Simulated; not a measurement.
# Cu2F6Rb2, PBE +U: a self-consistent calculation at fixed positions

Program: an electronic-structure code (development build), plane waves with its own PAW datasets. The cell is a known structure type with other elements put in, then strained and with its atoms displaced. It was generated, and needn't be a real material.

## Input

Lengths are in Å, energies in eV and positions fractional. Keys for the starting density, mixing and convergence are left out.

```yaml
crystal:
  lattice:
    - [-3.135342, 3.069711, 4.182377]
    - [3.153351, -3.116335, 4.230889]
    - [3.124218, 3.105211, -4.217372]
  atoms:
    - { symbol: Cu, position: [0.499894, 0.987315, 0.493617], spin: 1.0 }
    - { symbol: Cu, position: [0.963151, 0.466303, 0.463988], spin: -1.0 }
    - { symbol: F, position: [0.751852, 0.25234, 0.506154] }
    - { symbol: F, position: [0.276468, 0.754773, 0.497132] }
    - { symbol: Rb, position: [0.241855, 0.257492, 0.990843] }
    - { symbol: Rb, position: [0.743872, 0.762797, 0.987356] }
    - { symbol: F, position: [0.736833, 0.213469, 0.96353] }
    - { symbol: F, position: [0.251608, 0.298789, 0.519842] }
    - { symbol: F, position: [0.242014, 0.766399, 0.007459] }
    - { symbol: F, position: [0.764138, 0.732252, 0.513392] }
kpoints:
  mp_grid: { grid: [4, 4, 4], shift: [0.5, 0.0, 0.0] }
magnetization:
  spin_polarized: true
scf:
  occupations: { method: fermi_dirac, width: 0.1317 }
  lower_state_search: "off"
hamiltonian:
  pseudopotentials: { kind: paw }
  xc: pbe
  hubbard:
    projectors: all-electron-ortho-atomic
    sites: [{ species: Cu, l: d, u_eff: 4.15 }]
basis:
  ecutwfc: 420
```

## Result

- Free energy: -24637.2889 eV per cell, -2463.7289 eV per atom (its zero depends on the PAW datasets)
- Energy extrapolated to zero smearing: -24637.2868 eV per cell
- Valence electrons: 98
- k-points at the start of the run: 32
- Spin: collinear
- Total spin moment of the cell: about 0.0 μB

Electrons near each atom are the smooth valence density's integral over a sphere (radii in Å: Cu 1.40, F 0.96, Rb 1.40). The spheres may overlap, only waves up to 11 Å⁻¹ are summed, and the values aren't ionic charges. The spin moments are the program's own, from other spheres that don't overlap.

| Atom | Electrons | Spin moment, μB |
|---|---|---|
| Cu 1 | 18.24 | 0.71 |
| Cu 2 | 18.18 | -0.72 |
| F 3 | 6.69 | -0.01 |
| F 4 | 6.67 | 0.06 |
| Rb 5 | 7.48 | 0.00 |
| Rb 6 | 7.47 | 0.00 |
| F 7 | 6.68 | 0.04 |
| F 8 | 6.65 | -0.07 |
| F 9 | 6.65 | 0.05 |
| F 10 | 6.66 | -0.06 |

Long-wave Fourier components of the smooth valence density, as its integral over the cell times exp(-iG·r), in electrons:

| h k l | d, Å | Re | Im |
|---|---|---|---|
| 0 1 0 | 5.042 | 0.11 | -1.75 |
| 1 0 -1 | 5.021 | 2.41 | -0.94 |
| 0 1 -1 | 5.005 | 2.72 | -0.92 |
| 1 0 0 | 4.951 | -1.08 | 3.82 |
| 1 -1 0 | 4.410 | -33.4 | 3.67 |
| 0 0 1 | 4.394 | -32.8 | -0.87 |
| 1 1 -1 | 4.206 | 32.7 | 6.37 |
| 1 -1 -1 | 3.139 | 27.2 | -5.72 |
| 1 -1 1 | 3.087 | 26.2 | 3.19 |
| 0 2 -1 | 3.061 | -26.5 | -4.62 |
| 1 1 -2 | 3.046 | -26.3 | -0.83 |
| 1 1 0 | 3.031 | -24.9 | -5.43 |
| 2 0 -1 | 3.027 | -26.1 | -5.25 |
| 1 -2 0 | 2.666 | -6.90 | -0.95 |

This state isn't known to be the ground state.
